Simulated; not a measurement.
# Ba2Zn2Se2O2, HSE06: a self-consistent calculation at fixed positions

Program: an electronic-structure code (development build), plane waves with its own PAW datasets. The cell is a known structure type with other elements put in, at an estimated volume. It was generated, and needn't be a real material.

## Input

Lengths are in Å, energies in eV and positions fractional. Keys for the starting density, mixing and convergence are left out.

```yaml
crystal:
  lattice:
    - [3.995803, 0.0, 0.0]
    - [1.997901, -6.482047, 0.0]
    - [0.0, 0.0, -6.169849]
  atoms:
    - { symbol: Ba, position: [0.39205, 0.2159, 0.75] }
    - { symbol: Ba, position: [0.60795, 0.7841, 0.25] }
    - { symbol: Zn, position: [0.09778, 0.80444, 0.75] }
    - { symbol: Zn, position: [0.90222, 0.19556, 0.25] }
    - { symbol: Se, position: [0.69394, 0.61212, 0.75] }
    - { symbol: Se, position: [0.30606, 0.38788, 0.25] }
    - { symbol: O, position: [0.0, 0.0, 0.0] }
    - { symbol: O, position: [0.0, 0.0, 0.5] }
kpoints:
  mp_grid: { grid: [3, 2, 2], shift: [0, 0, 0] }
magnetization:
  spin_polarized: false
scf:
  occupations: { method: fermi_dirac }
hamiltonian:
  pseudopotentials: { kind: paw }
  xc: hse06
basis:
  ecutwfc: 420
```

## Result

The hybrid ran on the mesh above. Its free energy and density were then corrected to a 5×3×3 mesh, by adding the change that a PBE run showed between the two meshes.

- Free energy: -30631.6852 eV per cell, -3828.9606 eV per atom (its zero depends on the PAW datasets)
- Valence electrons: 88
- k-points at the start of the run: 8
- Spin: not polarised

Electrons near each atom are the smooth valence density's integral over a sphere (radii in Å: Ba 1.40, Zn 1.40, Se 1.40, O 0.95). The spheres may overlap, only waves up to 11 Å⁻¹ are summed, and the values aren't ionic charges.

| Atom | Electrons |
|---|---|
| Ba 1 | 7.38 |
| Ba 2 | 7.38 |
| Zn 3 | 11.66 |
| Zn 4 | 11.66 |
| Se 5 | 15.24 |
| Se 6 | 15.24 |
| O 7 | 5.68 |
| O 8 | 5.68 |

Long-wave Fourier components of the smooth valence density, as its integral over the cell times exp(-iG·r), in electrons:

| h k l | d, Å | Re | Im |
|---|---|---|---|
| 0 1 0 | 6.482 | -0.27 | 0.00 |
| 0 1 1 | 4.469 | -24.6 | 0.00 |
| 0 1 -1 | 4.469 | 24.6 | 0.00 |
| 1 0 0 | 3.818 | 9.37 | 0.00 |
| 1 1 0 | 3.818 | 9.37 | 0.00 |
| 1 0 1 | 3.247 | -6.61 | 0.00 |
| 1 0 -1 | 3.247 | 6.61 | 0.00 |
| 1 1 1 | 3.247 | 6.61 | 0.00 |
| 1 1 -1 | 3.247 | -6.61 | 0.00 |
| 0 2 0 | 3.241 | -7.42 | 0.00 |
| 0 0 2 | 3.085 | -37.1 | 0.00 |
| 1 2 0 | 2.934 | 26.3 | 0.00 |
| 1 -1 0 | 2.934 | 26.3 | 0.00 |
| 0 2 1 | 2.869 | 13.3 | 0.00 |

This state isn't known to be the ground state.
